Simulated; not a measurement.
# Sr2Cd2, a composed functional: a self-consistent calculation at fixed positions

Program: an electronic-structure code (development build), plane waves with its own PAW datasets. The cell is strained, with displaced atoms. It was generated, and needn't be a real material.

## Input

Lengths are in Å, energies in eV and positions fractional. Keys for the starting density, mixing and convergence are left out.

```yaml
crystal:
  lattice:
    - [3.86909, 0.000605, -3.901651]
    - [0.014467, 3.902911, 0.013862]
    - [3.886183, 0.028329, 3.918743]
  atoms:
    - { symbol: Sr, position: [0.051594, 0.520784, 0.562404] }
    - { symbol: Sr, position: [0.479884, 0.476192, 0.065001] }
    - { symbol: Cd, position: [0.00882, 0.016568, 0.015412] }
    - { symbol: Cd, position: [0.440697, 0.923933, 0.478326] }
kpoints:
  mp_grid: { grid: [2, 3, 2], shift: [0, 0, 0] }
magnetization:
  spin_polarized: false
scf:
  occupations: { method: fermi_dirac }
hamiltonian:
  pseudopotentials: { kind: paw }
  xc: { preset: r2scan0, exx: 0.395 }
basis:
  ecutwfc: 500
```

## Result

The hybrid ran on the mesh above. Its free energy and density were then corrected to a 4×5×3 mesh, by adding the change that an r2SCAN run showed between the two meshes.

- Free energy: -23644.5597 eV per cell, -5911.1399 eV per atom (its zero depends on the PAW datasets)
- Valence electrons: 60
- k-points at the start of the run: 8
- Spin: not polarised

Electrons near each atom are the smooth valence density's integral over a sphere (radii in Å: Sr 1.40, Cd 1.40). The spheres may overlap, only waves up to 11 Å⁻¹ are summed, and the values aren't ionic charges.

| Atom | Electrons |
|---|---|
| Sr 1 | 8.11 |
| Sr 2 | 8.08 |
| Cd 3 | 18.79 |
| Cd 4 | 18.88 |

Long-wave Fourier components of the smooth valence density, as its integral over the cell times exp(-iG·r), in electrons:

| h k l | d, Å | Re | Im |
|---|---|---|---|
| 0 0 1 | 5.519 | 0.03 | -4.20 |
| 1 0 0 | 5.495 | 0.86 | -10.7 |
| 1 0 -1 | 3.910 | 19.8 | 0.86 |
| 0 1 0 | 3.903 | 17.7 | 5.47 |
| 1 0 1 | 3.877 | 18.9 | 10.8 |
| 0 1 1 | 3.202 | 1.83 | -12.1 |
| 1 1 0 | 3.182 | 4.92 | -9.39 |
| 1 -1 0 | 3.181 | 0.17 | 2.90 |
| 0 1 -1 | 3.171 | 1.39 | -6.14 |
| 1 -1 -1 | 2.772 | 32.7 | 1.16 |
| 1 1 1 | 2.761 | 26.0 | 3.75 |
| 0 0 2 | 2.759 | 30.3 | -4.89 |
| 1 1 -1 | 2.752 | 29.4 | 9.82 |
| 2 0 0 | 2.747 | 29.0 | 5.71 |

This state isn't known to be the ground state.
